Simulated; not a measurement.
# Cs2Lu2Cd2Te6, r2SCAN: a self-consistent calculation at fixed positions

Program: an electronic-structure code (development build), plane waves with its own PAW datasets. The cell is a slab in vacuum. It was generated, and needn't be a real material.

## Input

Lengths are in Å, energies in eV and positions fractional. Keys for the starting density, mixing and convergence are left out.

```yaml
crystal:
  lattice:
    - [8.735252, 0.0, 0.0]
    - [-0.001994, -11.703635, 0.0]
    - [0.0, 0.0, 20.50070908]
  atoms:
    - { symbol: Cs, position: [0.524855, 0.249727, 0.41461981] }
    - { symbol: Cs, position: [0.549103, 0.785359, 0.52418242] }
    - { symbol: Lu, position: [0.095112, 0.49333, 0.57778129] }
    - { symbol: Lu, position: [0.121355, 0.011176, 0.56473511] }
    - { symbol: Cd, position: [0.98546, 0.266824, 0.47657217] }
    - { symbol: Cd, position: [0.129671, 0.748684, 0.4472046] }
    - { symbol: Te, position: [0.810196, 0.458419, 0.49714323] }
    - { symbol: Te, position: [0.246167, 0.958414, 0.43532013] }
    - { symbol: Te, position: [0.250846, 0.562809, 0.44500547] }
    - { symbol: Te, position: [0.777316, 0.040128, 0.49053148] }
    - { symbol: Te, position: [0.259314, 0.24962, 0.55345553] }
    - { symbol: Te, position: [0.990029, 0.730926, 0.5853802] }
kpoints:
  mp_grid: { grid: [2, 2, 1], shift: [0.0, 0.5, 0.0] }
magnetization:
  spin_polarized: false
scf:
  occupations: { method: fermi_dirac }
  lower_state_search: "off"
hamiltonian:
  pseudopotentials: { kind: paw }
  xc: r2scan
efield:
  axis: 3
  dipole_correction: true
basis:
  ecutwfc: 500
```

## Result

- Free energy: -99371.4656 eV per cell, -8280.9555 eV per atom (its zero depends on the PAW datasets)
- Energy extrapolated to zero smearing: -99371.4648 eV per cell
- Valence electrons: 204
- k-points at the start of the run: 2
- Spin: not polarised

Electrons near each atom are the smooth valence density's integral over a sphere (radii in Å: Cs 1.40, Lu 1.40, Cd 1.40, Te 1.40). The spheres may overlap, only waves up to 11 Å⁻¹ are summed, and the values aren't ionic charges.

| Atom | Electrons |
|---|---|
| Cs 1 | 6.68 |
| Cs 2 | 6.68 |
| Lu 3 | 22.67 |
| Lu 4 | 22.61 |
| Cd 5 | 18.61 |
| Cd 6 | 18.85 |
| Te 7 | 14.12 |
| Te 8 | 14.17 |
| Te 9 | 14.24 |
| Te 10 | 14.04 |
| Te 11 | 14.14 |
| Te 12 | 14.12 |

Long-wave Fourier components of the smooth valence density, as its integral over the cell times exp(-iG·r), in electrons:

| h k l | d, Å | Re | Im |
|---|---|---|---|
| 0 0 1 | 20.501 | -188 | 9.26 |
| 0 1 0 | 11.704 | -1.51 | -0.68 |
| 0 0 2 | 10.250 | 147 | -14.7 |
| 0 1 1 | 10.164 | 0.80 | -1.48 |
| 0 1 -1 | 10.164 | 0.84 | 6.05 |
| 1 0 0 | 8.735 | 75.8 | -52.8 |
| 1 0 1 | 8.036 | -66.8 | 64.5 |
| 1 0 -1 | 8.036 | -72.6 | 28.1 |
| 0 1 2 | 7.711 | -0.80 | -0.91 |
| 0 1 -2 | 7.711 | 2.62 | -12.2 |
| 1 -1 0 | 7.001 | -23.4 | -8.51 |
| 1 1 0 | 7.000 | 3.57 | 3.97 |
| 0 0 3 | 6.834 | -90.8 | 14.1 |
| 1 0 2 | 6.649 | 48.3 | -57.9 |

This state isn't known to be the ground state.
